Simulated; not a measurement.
# La2Ge4, a composed functional: a self-consistent calculation at fixed positions

Program: an electronic-structure code (development build), plane waves with its own PAW datasets. The cell is a known structure type with other elements put in, then strained and with its atoms displaced. It was generated, and needn't be a real material.

## Input

Lengths are in Å, energies in eV and positions fractional. Keys for the starting density, mixing and convergence are left out.

```yaml
crystal:
  lattice:
    - [-4.683695, 2.525107, -0.044336]
    - [0.114293, 2.643154, 4.680526]
    - [4.810142, 2.743297, 0.054363]
  atoms:
    - { symbol: La, position: [0.034979, 0.959274, 0.024837] }
    - { symbol: La, position: [0.742981, 0.511037, 0.241122] }
    - { symbol: Ge, position: [0.658769, 0.033042, 0.312922] }
    - { symbol: Ge, position: [0.331671, 0.022964, 0.646343] }
    - { symbol: Ge, position: [0.11696, 0.492367, 0.915822] }
    - { symbol: Ge, position: [0.446063, 0.481248, 0.584271] }
kpoints:
  mp_grid: { grid: [3, 2, 3], shift: [0, 0, 0] }
magnetization:
  spin_polarized: false
scf:
  occupations: { method: gaussian, width: 0.0876 }
hamiltonian:
  pseudopotentials: { kind: paw }
  xc:
    exchange: pbe
    correlation: pbe
    exx: [{ coeff: 0.345, omega: 0.852 }, { coeff: 0.097 }]
basis:
  ecutwfc: 420
```

## Result

The hybrid ran on the mesh above. Its free energy and density were then corrected to a 5×4×4 mesh, by adding the change that a PBE run showed between the two meshes.

- Free energy: -29694.1472 eV per cell, -4949.0245 eV per atom (its zero depends on the PAW datasets)
- Valence electrons: 78
- k-points at the start of the run: 10
- Spin: not polarised

Electrons near each atom are the smooth valence density's integral over a sphere (radii in Å: La 1.40, Ge 1.40). The spheres may overlap, only waves up to 11 Å⁻¹ are summed, and the values aren't ionic charges.

| Atom | Electrons |
|---|---|
| La 1 | 8.55 |
| La 2 | 8.58 |
| Ge 3 | 13.10 |
| Ge 4 | 13.04 |
| Ge 5 | 13.09 |
| Ge 6 | 13.09 |

Long-wave Fourier components of the smooth valence density, as its integral over the cell times exp(-iG·r), in electrons:

| h k l | d, Å | Re | Im |
|---|---|---|---|
| 1 0 -1 | 4.742 | -0.18 | -1.52 |
| 0 1 0 | 4.675 | -0.50 | -3.82 |
| 0 1 1 | 4.220 | -4.64 | -3.12 |
| 0 0 1 | 4.175 | -4.64 | 2.67 |
| 1 0 0 | 4.077 | -8.11 | -6.79 |
| 1 1 0 | 4.053 | -3.44 | 7.72 |
| 1 -1 -1 | 3.365 | -10.2 | 0.95 |
| 1 1 -1 | 3.294 | -10.0 | 4.46 |
| 1 -1 -2 | 2.669 | 26.1 | 19.1 |
| 1 0 -2 | 2.640 | 16.8 | -24.4 |
| 1 1 1 | 2.632 | 0.11 | 1.27 |
| 0 2 1 | 2.613 | -8.29 | 7.97 |
| 0 1 -1 | 2.581 | -6.36 | 10.1 |
| 1 -1 0 | 2.574 | -4.14 | 2.03 |

This state isn't known to be the ground state.
